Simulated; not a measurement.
# Li4Zn2Sn2Se8, r2SCAN: a self-consistent calculation at fixed positions

Program: an electronic-structure code (development build), plane waves with its own PAW datasets. The cell is strained, with displaced atoms. It was generated, and needn't be a real material.

## Input

Lengths are in Å, energies in eV and positions fractional. Keys for the starting density, mixing and convergence are left out.

```yaml
crystal:
  lattice:
    - [6.589299, -0.021446, 0.004147]
    - [-0.022554, 6.97869, 0.056255]
    - [-0.001993, 0.066625, 8.341407]
  atoms:
    - { symbol: Li, position: [0.358367, 0.194026, 0.357941] }
    - { symbol: Li, position: [0.882088, 0.829834, 0.840718] }
    - { symbol: Li, position: [0.35394, 0.633917, 0.108146] }
    - { symbol: Li, position: [0.876427, 0.334625, 0.568166] }
    - { symbol: Zn, position: [0.370102, 0.662913, 0.613191] }
    - { symbol: Zn, position: [0.893357, 0.309704, 0.117106] }
    - { symbol: Sn, position: [0.894643, 0.837377, 0.340011] }
    - { symbol: Sn, position: [0.379905, 0.173221, 0.860622] }
    - { symbol: Se, position: [0.482225, 0.802553, 0.407844] }
    - { symbol: Se, position: [0.982785, 0.193497, 0.875653] }
    - { symbol: Se, position: [0.491634, 0.336743, 0.591219] }
    - { symbol: Se, position: [0.9831, 0.680159, 0.095343] }
    - { symbol: Se, position: [0.47651, 0.845123, 0.855107] }
    - { symbol: Se, position: [0.969474, 0.168828, 0.369384] }
    - { symbol: Se, position: [0.019995, 0.646644, 0.611519] }
    - { symbol: Se, position: [0.496913, 0.345833, 0.107761] }
kpoints:
  mp_grid: { grid: [3, 3, 2], shift: [0.0, 0.0, 0.0] }
magnetization:
  spin_polarized: false
scf:
  occupations: { method: fermi_dirac }
  lower_state_search: "off"
hamiltonian:
  pseudopotentials: { kind: paw }
  xc: r2scan
basis:
  ecutwfc: 500
```

## Result

- Free energy: -63386.5892 eV per cell, -3961.6618 eV per atom (its zero depends on the PAW datasets)
- Energy extrapolated to zero smearing: -63386.5891 eV per cell
- Valence electrons: 192
- k-points at the start of the run: 10
- Spin: not polarised

Electrons near each atom are the smooth valence density's integral over a sphere (radii in Å: Li 1.40, Zn 1.40, Sn 1.40, Se 1.40). The spheres may overlap, only waves up to 11 Å⁻¹ are summed, and the values aren't ionic charges.

| Atom | Electrons |
|---|---|
| Li 1 | 2.80 |
| Li 2 | 2.75 |
| Li 3 | 2.91 |
| Li 4 | 3.12 |
| Zn 5 | 11.80 |
| Zn 6 | 11.35 |
| Sn 7 | 12.28 |
| Sn 8 | 12.30 |
| Se 9 | 15.25 |
| Se 10 | 15.15 |
| Se 11 | 15.13 |
| Se 12 | 15.16 |
| Se 13 | 15.20 |
| Se 14 | 15.32 |
| Se 15 | 15.13 |
| Se 16 | 15.15 |

Long-wave Fourier components of the smooth valence density, as the integral over the cell of the density times exp(-iG·r), in electrons:

| h k l | d, Å | Re | Im |
|---|---|---|---|
| 0 0 1 | 8.341 | -2.43 | 1.69 |
| 0 1 0 | 6.978 | -4.37 | -1.86 |
| 1 0 0 | 6.589 | 1.91 | -3.29 |
| 0 1 1 | 5.395 | 2.41 | -21.7 |
| 0 1 -1 | 5.310 | 3.20 | -21.6 |
| 1 0 1 | 5.172 | 26.1 | -17.5 |
| 1 0 -1 | 5.169 | -13.9 | 23.9 |
| 1 -1 0 | 4.806 | -3.65 | 4.35 |
| 1 1 0 | 4.775 | 7.57 | 1.97 |
| 1 -1 -1 | 4.184 | -2.79 | -0.99 |
| 0 0 2 | 4.170 | 13.2 | 0.95 |
| 1 1 1 | 4.165 | -7.59 | -13.1 |
| 1 -1 1 | 4.145 | -4.32 | -22.1 |
| 1 1 -1 | 4.124 | -14.7 | 3.90 |

This state isn't known to be the ground state.
